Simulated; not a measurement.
# Si4Zr4, PBE: a self-consistent calculation at fixed positions

Program: an electronic-structure code (development build), plane waves with its own PAW datasets. The cell is a known structure type with other elements put in, then strained and with its atoms displaced. It was generated, and needn't be a real material.

## Input

Lengths are in Å, energies in eV and positions fractional. Keys for the starting density, mixing and convergence are left out.

```yaml
crystal:
  lattice:
    - [6.753083, -0.013558, 0.010874]
    - [-0.007424, 3.677154, -0.011299]
    - [0.008244, -0.015646, 5.119458]
  atoms:
    - { symbol: Si, position: [0.0239, 0.250432, 0.641202] }
    - { symbol: Si, position: [0.489467, 0.773648, 0.171457] }
    - { symbol: Si, position: [0.533576, 0.226727, 0.890491] }
    - { symbol: Si, position: [0.939094, 0.747884, 0.396131] }
    - { symbol: Zr, position: [0.177207, 0.237637, 0.1746] }
    - { symbol: Zr, position: [0.280397, 0.804548, 0.627929] }
    - { symbol: Zr, position: [0.658814, 0.220052, 0.362135] }
    - { symbol: Zr, position: [0.816785, 0.753517, 0.902835] }
kpoints:
  mp_grid: { grid: [3, 5, 4], shift: [0.0, 0.0, 0.5] }
magnetization:
  spin_polarized: false
scf:
  occupations: { method: methfessel_paxton, width: 0.049 }
  lower_state_search: "off"
hamiltonian:
  pseudopotentials: { kind: paw }
  xc: pbe
basis:
  ecutwfc: 420
```

## Result

- Free energy: -19282.2656 eV per cell, -2410.2832 eV per atom (its zero depends on the PAW datasets)
- Energy extrapolated to zero smearing: -19282.2658 eV per cell
- Valence electrons: 64
- k-points at the start of the run: 30
- Spin: not polarised

Electrons near each atom are the smooth valence density's integral over a sphere (radii in Å: Si 1.40, Zr 1.40). The spheres may overlap, only waves up to 11 Å⁻¹ are summed, and the values aren't ionic charges.

| Atom | Electrons |
|---|---|
| Si 1 | 4.18 |
| Si 2 | 4.29 |
| Si 3 | 3.96 |
| Si 4 | 4.14 |
| Zr 5 | 10.30 |
| Zr 6 | 10.41 |
| Zr 7 | 10.63 |
| Zr 8 | 10.39 |

Long-wave Fourier components of the smooth valence density, as its integral over the cell times exp(-iG·r), in electrons:

| h k l | d, Å | Re | Im |
|---|---|---|---|
| 1 0 0 | 6.753 | 1.03 | -0.13 |
| 0 0 1 | 5.119 | -1.11 | -3.56 |
| 1 0 1 | 4.086 | 3.42 | 5.66 |
| 1 0 -1 | 4.073 | 2.31 | 1.78 |
| 0 1 0 | 3.677 | 5.20 | -0.29 |
| 2 0 0 | 3.377 | -12.5 | -3.91 |
| 1 -1 0 | 3.235 | -0.55 | -3.45 |
| 1 1 0 | 3.224 | -1.96 | 0.58 |
| 0 1 -1 | 2.995 | 12.4 | 1.37 |
| 0 1 1 | 2.978 | -15.5 | 1.76 |
| 2 0 1 | 2.823 | -10.1 | 1.58 |
| 2 0 -1 | 2.814 | 11.0 | 3.72 |
| 1 -1 1 | 2.743 | 14.5 | -0.72 |
| 1 1 -1 | 2.733 | -12.2 | -1.54 |

This state isn't known to be the ground state.
